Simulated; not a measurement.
# O9Cr2, r2SCAN: a self-consistent calculation at fixed positions

Program: an electronic-structure code (development build), plane waves with its own PAW datasets. The system is an isolated atom, molecule or cluster in a periodic box.

## Input

Lengths are in Å, energies in eV and positions fractional. Keys for the starting density, mixing and convergence are left out.

```yaml
crystal:
  lattice:
    - [11.483023, 0.0, 0.0]
    - [0.0, 11.483023, 0.0]
    - [0.0, 0.0, 11.483023]
  atoms:
    - { symbol: O, position: [0.5, 0.5, 0.5] }
    - { symbol: Cr, position: [0.5, 0.663727659, 0.5], spin: 3 }
    - { symbol: O, position: [0.5, 0.663727659, 0.336272341] }
    - { symbol: O, position: [0.336272341, 0.663727659, 0.5] }
    - { symbol: Cr, position: [0.5, 0.336272341, 0.5], spin: 3 }
    - { symbol: O, position: [0.663727659, 0.336272341, 0.5] }
    - { symbol: O, position: [0.5, 0.663727659, 0.663727659] }
    - { symbol: O, position: [0.663727659, 0.663727659, 0.5] }
    - { symbol: O, position: [0.5, 0.336272341, 0.336272341] }
    - { symbol: O, position: [0.5, 0.336272341, 0.663727659] }
    - { symbol: O, position: [0.336272341, 0.336272341, 0.5] }
kpoints:
  mp_grid: { grid: [1, 1, 1], shift: [0.0, 0.0, 0.0] }
magnetization:
  spin_polarized: true
scf:
  occupations: { method: gaussian, width: 0.109 }
hamiltonian:
  pseudopotentials: { kind: paw }
  xc: r2scan
basis:
  ecutwfc: 500
```

## Result

- Free energy: -11857.3478 eV per cell, -1077.9407 eV per atom (its zero depends on the PAW datasets)
- Energy extrapolated to zero smearing: -11857.3478 eV per cell
- Valence electrons: 82
- k-points at the start of the run: 1 (the crystal's symmetry wasn't imposed)
- Spin: collinear
- Total spin moment of the cell: about 0.0 μB

Electrons near each atom are the smooth valence density's integral over a sphere (radii in Å: O 0.95, Cr 1.40). The spheres may overlap, only waves up to 11 Å⁻¹ are summed, and the values aren't ionic charges. The spin moments are the program's own, from other spheres that don't overlap.

| Atom | Electrons | Spin moment, μB |
|---|---|---|
| O 1 | 5.58 | 0.00 |
| Cr 2 | 14.44 | 1.24 |
| O 3 | 5.30 | -1.00 |
| O 4 | 5.30 | -1.00 |
| Cr 5 | 14.44 | -1.24 |
| O 6 | 5.30 | 1.00 |
| O 7 | 5.30 | -1.00 |
| O 8 | 5.30 | -1.00 |
| O 9 | 5.30 | 1.00 |
| O 10 | 5.30 | 1.00 |
| O 11 | 5.30 | 1.00 |

Long-wave Fourier components of the smooth valence density, as its integral over the cell times exp(-iG·r), in electrons:

| h k l | d, Å | Re | Im |
|---|---|---|---|
| 0 0 1 | 11.483 | -68.1 | 0.00 |
| 0 1 0 | 11.483 | -44.2 | 0.00 |
| 1 0 0 | 11.483 | -68.1 | 0.00 |
| 0 1 1 | 8.120 | 37.2 | 0.00 |
| 0 1 -1 | 8.120 | 37.2 | 0.00 |
| 1 0 1 | 8.120 | 55.0 | 0.00 |
| 1 0 -1 | 8.120 | 55.0 | 0.00 |
| 1 1 0 | 8.120 | 37.2 | 0.00 |
| 1 -1 0 | 8.120 | 37.2 | 0.00 |
| 1 1 1 | 6.630 | -30.5 | 0.00 |
| 1 1 -1 | 6.630 | -30.5 | 0.00 |
| 1 -1 1 | 6.630 | -30.5 | 0.00 |
| 1 -1 -1 | 6.630 | -30.5 | 0.00 |
| 0 0 2 | 5.742 | 41.2 | 0.00 |

This state isn't known to be the ground state.
